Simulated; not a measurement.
# Pb2Be4Y4, PBE: a self-consistent calculation at fixed positions

Program: an electronic-structure code (development build), plane waves with its own PAW datasets. The cell is a known structure type with other elements put in, at an estimated volume. It was generated, and needn't be a real material.

## Input

Lengths are in Å, energies in eV and positions fractional. Keys for the starting density, mixing and convergence are left out.

```yaml
crystal:
  lattice:
    - [7.495278, 0.0, 0.0]
    - [0.0, 7.495278, 0.0]
    - [0.0, 0.0, 3.583199]
  atoms:
    - { symbol: Pb, position: [0.0, 0.0, 0.0] }
    - { symbol: Pb, position: [0.5, 0.5, 0.0] }
    - { symbol: Be, position: [0.3762, 0.8762, 0.0] }
    - { symbol: Be, position: [0.1238, 0.3762, 0.0] }
    - { symbol: Be, position: [0.6238, 0.1238, 0.0] }
    - { symbol: Be, position: [0.8762, 0.6238, 0.0] }
    - { symbol: "Y", position: [0.1746, 0.6746, 0.5] }
    - { symbol: "Y", position: [0.3254, 0.1746, 0.5] }
    - { symbol: "Y", position: [0.8254, 0.3254, 0.5] }
    - { symbol: "Y", position: [0.6746, 0.8254, 0.5] }
kpoints:
  mp_grid: { grid: [3, 3, 5], shift: [0.5, 0.5, 0.5] }
magnetization:
  spin_polarized: false
scf:
  occupations: { method: fermi_dirac }
  lower_state_search: "off"
hamiltonian:
  pseudopotentials: { kind: paw }
  xc: pbe
basis:
  ecutwfc: 420
```

## Result

- Free energy: -39579.2515 eV per cell, -3957.9252 eV per atom (its zero depends on the PAW datasets)
- Energy extrapolated to zero smearing: -39579.1586 eV per cell
- Valence electrons: 80
- k-points at the start of the run: 9
- Spin: not polarised

Electrons near each atom are the smooth valence density's integral over a sphere (radii in Å: Pb 1.40, Be 1.31, Y 1.40). The spheres may overlap, only waves up to 11 Å⁻¹ are summed, and the values aren't ionic charges.

| Atom | Electrons |
|---|---|
| Pb 1 | 12.15 |
| Pb 2 | 12.15 |
| Be 3 | 1.73 |
| Be 4 | 1.73 |
| Be 5 | 1.73 |
| Be 6 | 1.73 |
| Y 7 | 8.95 |
| Y 8 | 8.95 |
| Y 9 | 8.95 |
| Y 10 | 8.95 |

Long-wave Fourier components of the smooth valence density, as its integral over the cell times exp(-iG·r), in electrons:

| h k l | d, Å | Re | Im |
|---|---|---|---|
| 1 1 0 | 5.300 | 12.4 | 0.00 |
| 1 -1 0 | 5.300 | 12.4 | 0.00 |
| 0 2 0 | 3.748 | 3.04 | 0.00 |
| 2 0 0 | 3.748 | 3.04 | 0.00 |
| 0 0 1 | 3.583 | -4.25 | 0.00 |
| 1 2 0 | 3.352 | -14.9 | 0.00 |
| 1 -2 0 | 3.352 | 14.9 | 0.00 |
| 2 1 0 | 3.352 | 14.9 | 0.00 |
| 2 -1 0 | 3.352 | -14.9 | 0.00 |
| 1 1 1 | 2.968 | 18.1 | 0.00 |
| 1 1 -1 | 2.968 | 18.1 | 0.00 |
| 1 -1 1 | 2.968 | 18.1 | 0.00 |
| 1 -1 -1 | 2.968 | 18.1 | 0.00 |
| 2 2 0 | 2.650 | 19.3 | 0.00 |

This state isn't known to be the ground state.
